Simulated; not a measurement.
# Er2H, r2SCAN: a self-consistent calculation at fixed positions

Program: an electronic-structure code (development build), plane waves with its own PAW datasets. The cell is a crystal's, with a point defect. It was generated, and needn't be a real material.

## Input

Lengths are in Å, energies in eV and positions fractional. Keys for the starting density, mixing and convergence are left out.

```yaml
crystal:
  lattice:
    - [7.504044, -0.046345, 0.08161]
    - [-0.023564, 3.751937, 0.011271]
    - [0.123969, 0.033674, 11.308704]
  atoms:
    - { symbol: Er, position: [0.255241, 0.500091, 0.489496] }
    - { symbol: Er, position: [0.763789, 0.584408, 0.522358] }
    - { symbol: H, position: [0.739314, 0.09904, 0.994681] }
kpoints:
  mp_grid: { grid: [3, 5, 2], shift: [0.5, 0.5, 0.0] }
magnetization:
  spin_polarized: false
scf:
  occupations: { method: fermi_dirac }
  lower_state_search: standard
hamiltonian:
  pseudopotentials: { kind: paw }
  xc: r2scan
basis:
  ecutwfc: 500
```

## Result

- Free energy: -24203.9227 eV per cell, -8067.9742 eV per atom (its zero depends on the PAW datasets)
- Energy extrapolated to zero smearing: -24203.4814 eV per cell
- Valence electrons: 45
- k-points at the start of the run: 16
- Spin: not polarised

Electrons near each atom are the smooth valence density's integral over a sphere (radii in Å: Er 1.40, H 0.66). The spheres may overlap, only waves up to 11 Å⁻¹ are summed, and the values aren't ionic charges.

| Atom | Electrons |
|---|---|
| Er 1 | 19.88 |
| Er 2 | 19.87 |
| H 3 | 0.47 |

Long-wave Fourier components of the smooth valence density, as its integral over the cell times exp(-iG·r), in electrons:

| h k l | d, Å | Re | Im |
|---|---|---|---|
| 0 0 1 | 11.306 | -40.7 | 1.60 |
| 1 0 0 | 7.502 | 1.01 | 1.07 |
| 1 0 1 | 6.315 | -5.10 | 1.57 |
| 1 0 -1 | 6.189 | 2.86 | 1.02 |
| 0 0 2 | 5.653 | 38.6 | -2.71 |
| 1 0 2 | 4.563 | 8.05 | -0.21 |
| 1 0 -2 | 4.468 | -6.29 | 0.80 |
| 0 0 3 | 3.769 | -31.2 | 3.66 |
| 0 1 0 | 3.752 | -29.5 | 7.75 |
| 2 0 0 | 3.751 | -32.9 | 3.75 |
| 2 0 1 | 3.584 | 30.3 | -5.03 |
| 0 1 1 | 3.567 | 28.9 | -9.25 |
| 0 1 -1 | 3.554 | 31.1 | -7.53 |
| 2 0 -1 | 3.537 | 30.7 | -2.67 |

This state isn't known to be the ground state.
